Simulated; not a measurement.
# Ga2Ho, PBE: a self-consistent calculation at fixed positions

Program: an electronic-structure code (development build), plane waves with its own PAW datasets. The cell is a known structure type with other elements put in, then strained and with its atoms displaced. It was generated, and needn't be a real material.

## Input

Lengths are in Å, energies in eV and positions fractional. Keys for the starting density, mixing and convergence are left out.

```yaml
crystal:
  lattice:
    - [3.881994, -0.042468, 0.04872]
    - [-1.977775, 3.401389, 0.059566]
    - [0.05662, 0.112623, 4.443374]
  atoms:
    - { symbol: Ga, position: [0.333658, 0.654107, 0.509361] }
    - { symbol: Ga, position: [0.700646, 0.345626, 0.47675] }
    - { symbol: Ho, position: [0.040034, 0.024839, 0.986351] }
kpoints:
  mp_grid: { grid: [5, 5, 4], shift: [0.5, 0.5, 0.0] }
magnetization:
  spin_polarized: false
scf:
  occupations: { method: fermi_dirac }
  lower_state_search: "off"
hamiltonian:
  pseudopotentials: { kind: paw }
  xc: pbe
basis:
  ecutwfc: 420
```

## Result

- Free energy: -18883.8779 eV per cell, -6294.6260 eV per atom (its zero depends on the PAW datasets)
- Energy extrapolated to zero smearing: -18883.5306 eV per cell
- Valence electrons: 47
- k-points at the start of the run: 51
- Spin: not polarised

Electrons near each atom are the smooth valence density's integral over a sphere (radii in Å: Ga 1.40, Ho 1.40). The spheres may overlap, only waves up to 11 Å⁻¹ are summed, and the values aren't ionic charges.

| Atom | Electrons |
|---|---|
| Ga 1 | 12.64 |
| Ga 2 | 12.63 |
| Ho 3 | 18.97 |

Long-wave Fourier components of the smooth valence density, as its integral over the cell times exp(-iG·r), in electrons:

| h k l | d, Å | Re | Im |
|---|---|---|---|
| 0 0 1 | 4.438 | -4.87 | 0.50 |
| 1 -1 0 | 3.398 | 4.46 | -0.29 |
| 0 1 0 | 3.376 | 3.43 | -2.29 |
| 1 0 0 | 3.332 | 6.28 | -2.78 |
| 0 1 1 | 2.755 | 21.0 | -0.52 |
| 1 0 1 | 2.727 | 21.0 | -2.63 |
| 1 -1 -1 | 2.701 | 22.7 | -3.85 |
| 1 -1 1 | 2.695 | 19.9 | -0.60 |
| 0 1 -1 | 2.624 | 22.8 | -3.39 |
| 1 0 -1 | 2.606 | 16.6 | -4.81 |
| 0 0 2 | 2.219 | 24.9 | 3.06 |
| 1 -2 0 | 1.966 | 22.7 | -0.92 |
| 2 -1 0 | 1.940 | 21.5 | -5.93 |
| 1 1 0 | 1.928 | 21.3 | -4.97 |

This state isn't known to be the ground state.
